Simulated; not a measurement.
# K2F12Rh2Rb4, a composed functional: a self-consistent calculation at fixed positions

Program: an electronic-structure code (development build), plane waves with its own PAW datasets. The cell is disordered. It was generated, and needn't be a real material.

## Input

Lengths are in Å, energies in eV and positions fractional. Keys for the starting density, mixing and convergence are left out.

```yaml
crystal:
  lattice:
    - [7.761962, -0.360814, -1.166695]
    - [0.097562, 6.649618, 0.610999]
    - [0.77726, 1.05879, 7.255307]
  atoms:
    - { symbol: K, position: [0.690772, 0.22994, 0.465587] }
    - { symbol: K, position: [0.081425, 0.444788, 0.71338] }
    - { symbol: F, position: [0.968534, 0.130168, 0.336923] }
    - { symbol: F, position: [0.381104, 0.330656, 0.350409] }
    - { symbol: F, position: [0.231571, 0.550646, 0.128006] }
    - { symbol: F, position: [0.910243, 0.92362, 0.508477] }
    - { symbol: F, position: [0.406654, 0.185574, 0.763978] }
    - { symbol: F, position: [0.65338, 0.897906, 0.730075] }
    - { symbol: F, position: [0.4108, 0.5825, 0.252645] }
    - { symbol: F, position: [0.78946, 0.730431, 0.862943] }
    - { symbol: F, position: [0.699208, 0.835177, 0.529837] }
    - { symbol: F, position: [0.741504, 0.617654, 0.684527] }
    - { symbol: F, position: [0.002844, 0.130747, 0.570891] }
    - { symbol: F, position: [0.760094, 0.36337, 0.76147] }
    - { symbol: Rh, position: [0.192076, 0.217532, 0.159831] }
    - { symbol: Rh, position: [0.855737, 0.224654, 0.046134] }
    - { symbol: Rb, position: [0.819002, 0.738489, 0.2275] }
    - { symbol: Rb, position: [0.15473, 0.905164, 0.885942] }
    - { symbol: Rb, position: [0.358942, 0.845536, 0.462886] }
    - { symbol: Rb, position: [0.509368, 0.478738, 0.946501] }
kpoints:
  mp_grid: { grid: [3, 3, 3], shift: [0.0, 0.0, 0.0] }
magnetization:
  spin_polarized: false
scf:
  occupations: { method: gaussian, width: 0.0359 }
  lower_state_search: "off"
hamiltonian:
  pseudopotentials: { kind: paw }
  xc:
    exchange: { pbe: { weight: 1.0, kappa: 0.476, mu: 0.1019 } }
    correlation: lda
basis:
  ecutwfc: 420
```

## Result

- Free energy: -38358.8063 eV per cell, -1917.9403 eV per atom (its zero depends on the PAW datasets)
- Energy extrapolated to zero smearing: -38358.7899 eV per cell
- Valence electrons: 172
- k-points at the start of the run: 14
- Spin: not polarised

Electrons near each atom are the smooth valence density's integral over a sphere (radii in Å: K 1.40, F 0.96, Rh 1.40, Rb 1.40). The spheres may overlap, only waves up to 11 Å⁻¹ are summed, and the values aren't ionic charges.

| Atom | Electrons |
|---|---|
| K 1 | 7.89 |
| K 2 | 7.85 |
| F 3 | 6.69 |
| F 4 | 6.64 |
| F 5 | 6.67 |
| F 6 | 6.66 |
| F 7 | 6.63 |
| F 8 | 6.64 |
| F 9 | 6.68 |
| F 10 | 6.66 |
| F 11 | 6.68 |
| F 12 | 6.67 |
| F 13 | 6.69 |
| F 14 | 6.65 |
| Rh 15 | 15.90 |
| Rh 16 | 15.93 |
| Rb 17 | 7.49 |
| Rb 18 | 7.49 |
| Rb 19 | 7.47 |
| Rb 20 | 7.52 |

Long-wave Fourier components of the smooth valence density, as its integral over the cell times exp(-iG·r), in electrons:

| h k l | d, Å | Re | Im |
|---|---|---|---|
| 1 0 0 | 7.843 | 13.5 | 14.5 |
| 0 0 1 | 7.162 | 0.11 | 0.02 |
| 0 1 0 | 6.488 | 2.78 | -21.6 |
| 0 1 1 | 5.486 | -32.8 | -10.4 |
| 1 0 -1 | 5.395 | 31.4 | -7.21 |
| 1 0 1 | 5.189 | -20.1 | -14.4 |
| 1 -1 0 | 5.086 | 30.7 | 20.2 |
| 1 1 0 | 4.917 | 3.10 | -7.57 |
| 1 -1 -1 | 4.626 | -22.4 | 10.7 |
| 1 1 1 | 4.376 | 8.92 | -21.8 |
| 0 1 -1 | 4.333 | -4.03 | -13.0 |
| 2 0 0 | 3.922 | -25.3 | 15.6 |
| 1 1 -1 | 3.793 | -0.26 | 8.95 |
| 1 -1 1 | 3.791 | 16.7 | -16.3 |

This state isn't known to be the ground state.
